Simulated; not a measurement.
# Li6Te3, r2SCAN: a self-consistent calculation at fixed positions

Program: an electronic-structure code (development build), plane waves with its own PAW datasets. The cell is a slab in vacuum. It was generated, and needn't be a real material.

## Input

Lengths are in Å, energies in eV and positions fractional. Keys for the starting density, mixing and convergence are left out.

```yaml
crystal:
  lattice:
    - [4.457712, 0.0, 0.0]
    - [-2.282036, -3.770962, 0.0]
    - [0.0, 0.0, 20.643159]
  atoms:
    - { symbol: Li, position: [0.420296, 0.423997, 0.14539] }
    - { symbol: Li, position: [0.85416, 0.218783, 0.305041] }
    - { symbol: Li, position: [0.210151, 0.927579, 0.509031] }
    - { symbol: Li, position: [0.849536, 0.155542, 0.051255] }
    - { symbol: Li, position: [0.16939, 0.84777, 0.223458] }
    - { symbol: Li, position: [0.469893, 0.520552, 0.413285] }
    - { symbol: Te, position: [0.240336, 0.835171, 0.087385] }
    - { symbol: Te, position: [0.501431, 0.529104, 0.26975] }
    - { symbol: Te, position: [0.796333, 0.203732, 0.442028] }
kpoints:
  mp_grid: { grid: [5, 5, 1], shift: [0.0, 0.5, 0.0] }
magnetization:
  spin_polarized: false
scf:
  occupations: { method: fermi_dirac }
  lower_state_search: "off"
hamiltonian:
  pseudopotentials: { kind: paw }
  xc: r2scan
basis:
  ecutwfc: 500
```

## Result

- Free energy: -22224.4307 eV per cell, -2469.3812 eV per atom (its zero depends on the PAW datasets)
- Energy extrapolated to zero smearing: -22224.4307 eV per cell
- Valence electrons: 66
- k-points at the start of the run: 13
- Spin: not polarised

Electrons near each atom are the smooth valence density's integral over a sphere (radii in Å: Li 1.40, Te 1.40). The spheres may overlap, only waves up to 11 Å⁻¹ are summed, and the values aren't ionic charges.

| Atom | Electrons |
|---|---|
| Li 1 | 2.84 |
| Li 2 | 2.81 |
| Li 3 | 2.46 |
| Li 4 | 2.75 |
| Li 5 | 2.76 |
| Li 6 | 2.83 |
| Te 7 | 14.31 |
| Te 8 | 14.34 |
| Te 9 | 14.28 |

Long-wave Fourier components of the smooth valence density, as its integral over the cell times exp(-iG·r), in electrons:

| h k l | d, Å | Re | Im |
|---|---|---|---|
| 0 0 1 | 20.643 | -4.59 | -40.0 |
| 0 0 2 | 10.322 | 4.39 | -0.97 |
| 0 0 3 | 6.881 | -4.87 | -15.6 |
| 0 0 4 | 5.161 | 7.29 | -4.37 |
| 0 0 5 | 4.129 | -16.2 | -27.4 |
| 1 -1 0 | 3.861 | -7.16 | 2.19 |
| 1 0 0 | 3.814 | -7.39 | -2.21 |
| 1 -1 1 | 3.795 | 0.64 | -12.2 |
| 1 -1 -1 | 3.795 | -2.43 | -6.07 |
| 0 1 0 | 3.771 | -1.47 | -0.87 |
| 1 0 1 | 3.750 | -2.65 | -7.75 |
| 1 0 -1 | 3.750 | 2.50 | -27.0 |
| 0 1 1 | 3.710 | 5.02 | 23.1 |
| 0 1 -1 | 3.710 | 1.40 | 8.27 |

This state isn't known to be the ground state.
